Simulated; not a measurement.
# Si2Pb2Br2O8, PBE: a self-consistent calculation at fixed positions

Program: an electronic-structure code (development build), plane waves with its own PAW datasets. The cell is a known structure type with other elements put in, at an estimated volume. It was generated, and needn't be a real material.

## Input

Lengths are in Å, energies in eV and positions fractional. Keys for the starting density, mixing and convergence are left out.

```yaml
crystal:
  lattice:
    - [5.822158, 0.0, 0.0]
    - [0.0, 9.675136, 0.0]
    - [0.0, 0.0, 4.577364]
  atoms:
    - { symbol: Si, position: [0.0, 0.13176, 0.24821] }
    - { symbol: Si, position: [0.5, 0.86824, 0.74821] }
    - { symbol: Pb, position: [0.5, 0.32266, 0.7156] }
    - { symbol: Pb, position: [0.0, 0.67734, 0.2156] }
    - { symbol: Br, position: [0.5, 0.5359, 0.1625] }
    - { symbol: Br, position: [0.0, 0.4641, 0.6625] }
    - { symbol: O, position: [0.0, 0.9567, 0.143] }
    - { symbol: O, position: [0.5, 0.0433, 0.643] }
    - { symbol: O, position: [0.2526, 0.2225, 0.139] }
    - { symbol: O, position: [0.2474, 0.7775, 0.639] }
    - { symbol: O, position: [0.7474, 0.2225, 0.139] }
    - { symbol: O, position: [0.7526, 0.7775, 0.639] }
    - { symbol: O, position: [0.0, 0.133, 0.622] }
    - { symbol: O, position: [0.5, 0.867, 0.122] }
kpoints:
  mp_grid: { grid: [3, 2, 4], shift: [0.0, 0.0, 0.0] }
magnetization:
  spin_polarized: false
scf:
  occupations: { method: cold, width: 0.031 }
  lower_state_search: "off"
hamiltonian:
  pseudopotentials: { kind: paw }
  xc: pbe
basis:
  ecutwfc: 420
```

## Result

- Free energy: -35181.0187 eV per cell, -2512.9299 eV per atom (its zero depends on the PAW datasets)
- Energy extrapolated to zero smearing: -35181.0183 eV per cell
- Valence electrons: 98
- k-points at the start of the run: 12
- Spin: not polarised

Electrons near each atom are the smooth valence density's integral over a sphere (radii in Å: Si 1.40, Pb 1.40, Br 1.40, O 0.95). The spheres may overlap, only waves up to 11 Å⁻¹ are summed, and the values aren't ionic charges.

| Atom | Electrons |
|---|---|
| Si 1 | 5.24 |
| Si 2 | 5.24 |
| Pb 3 | 11.68 |
| Pb 4 | 11.68 |
| Br 5 | 6.00 |
| Br 6 | 6.00 |
| O 7 | 5.45 |
| O 8 | 5.45 |
| O 9 | 5.49 |
| O 10 | 5.49 |
| O 11 | 5.49 |
| O 12 | 5.49 |
| O 13 | 5.47 |
| O 14 | 5.47 |

Long-wave Fourier components of the smooth valence density, as its integral over the cell times exp(-iG·r), in electrons:

| h k l | d, Å | Re | Im |
|---|---|---|---|
| 0 1 0 | 9.675 | 4.01 | 0.00 |
| 1 1 0 | 4.989 | 0.00 | 8.67 |
| 1 -1 0 | 4.989 | 0.00 | -8.67 |
| 0 2 0 | 4.838 | -16.3 | 0.00 |
| 0 1 1 | 4.138 | 7.58 | -1.20 |
| 0 1 -1 | 4.138 | -7.58 | -1.20 |
| 1 2 0 | 3.721 | 0.00 | -18.1 |
| 1 -2 0 | 3.721 | 0.00 | 18.1 |
| 1 0 1 | 3.598 | -1.34 | -13.8 |
| 1 0 -1 | 3.598 | -1.34 | 13.8 |
| 1 1 1 | 3.373 | 2.97 | -2.85 |
| 1 1 -1 | 3.373 | 2.97 | 2.85 |
| 1 -1 1 | 3.373 | 2.97 | -2.85 |
| 1 -1 -1 | 3.373 | 2.97 | 2.85 |

This state isn't known to be the ground state.
